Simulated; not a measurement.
# Pd2HgCs2, r2SCAN: a self-consistent calculation at fixed positions

Program: an electronic-structure code (development build), plane waves with its own PAW datasets. The cell is a known structure type with other elements put in, at an estimated volume. It was generated, and needn't be a real material.

## Input

Lengths are in Å, energies in eV and positions fractional. Keys for the starting density, mixing and convergence are left out.

```yaml
crystal:
  lattice:
    - [0.0, 4.514959, 0.0]
    - [4.514959, 0.0, 0.0]
    - [2.25748, 2.25748, -7.530122]
  atoms:
    - { symbol: Pd, position: [0.136, 0.136, 0.728] }
    - { symbol: Pd, position: [0.864, 0.864, 0.272] }
    - { symbol: Hg, position: [0.0, 0.0, 0.0] }
    - { symbol: Cs, position: [0.343, 0.343, 0.314] }
    - { symbol: Cs, position: [0.657, 0.657, 0.686] }
kpoints:
  mp_grid: { grid: [4, 4, 3], shift: [0.0, 0.0, 0.5] }
magnetization:
  spin_polarized: false
scf:
  occupations: { method: cold, width: 0.0343 }
  lower_state_search: "off"
hamiltonian:
  pseudopotentials: { kind: paw }
  xc: r2scan
basis:
  ecutwfc: 500
```

## Result

- Free energy: -39164.1675 eV per cell, -7832.8335 eV per atom (its zero depends on the PAW datasets)
- Energy extrapolated to zero smearing: -39164.1675 eV per cell
- Valence electrons: 74
- k-points at the start of the run: 17
- Spin: not polarised

Electrons near each atom are the smooth valence density's integral over a sphere (radii in Å: Pd 1.40, Hg 1.40, Cs 1.40). The spheres may overlap, only waves up to 11 Å⁻¹ are summed, and the values aren't ionic charges.

| Atom | Electrons |
|---|---|
| Pd 1 | 18.02 |
| Pd 2 | 18.02 |
| Hg 3 | 19.80 |
| Cs 4 | 6.71 |
| Cs 5 | 6.71 |

Long-wave Fourier components of the smooth valence density, as its integral over the cell times exp(-iG·r), in electrons:

| h k l | d, Å | Re | Im |
|---|---|---|---|
| 0 0 1 | 7.530 | 8.05 | 0.00 |
| 0 1 0 | 4.325 | 29.3 | 0.00 |
| 0 1 1 | 4.325 | 29.3 | 0.00 |
| 1 0 0 | 4.325 | 29.3 | 0.00 |
| 1 0 1 | 4.325 | 29.3 | 0.00 |
| 0 0 2 | 3.765 | -18.0 | 0.00 |
| 0 1 2 | 3.357 | -0.53 | 0.00 |
| 0 1 -1 | 3.357 | -0.53 | 0.00 |
| 1 0 2 | 3.357 | -0.53 | 0.00 |
| 1 0 -1 | 3.357 | -0.53 | 0.00 |
| 1 1 1 | 3.193 | 44.3 | 0.00 |
| 1 -1 0 | 3.193 | 44.3 | 0.00 |
| 1 1 0 | 2.939 | 6.92 | 0.00 |
| 1 1 2 | 2.939 | 6.92 | 0.00 |

This state isn't known to be the ground state.
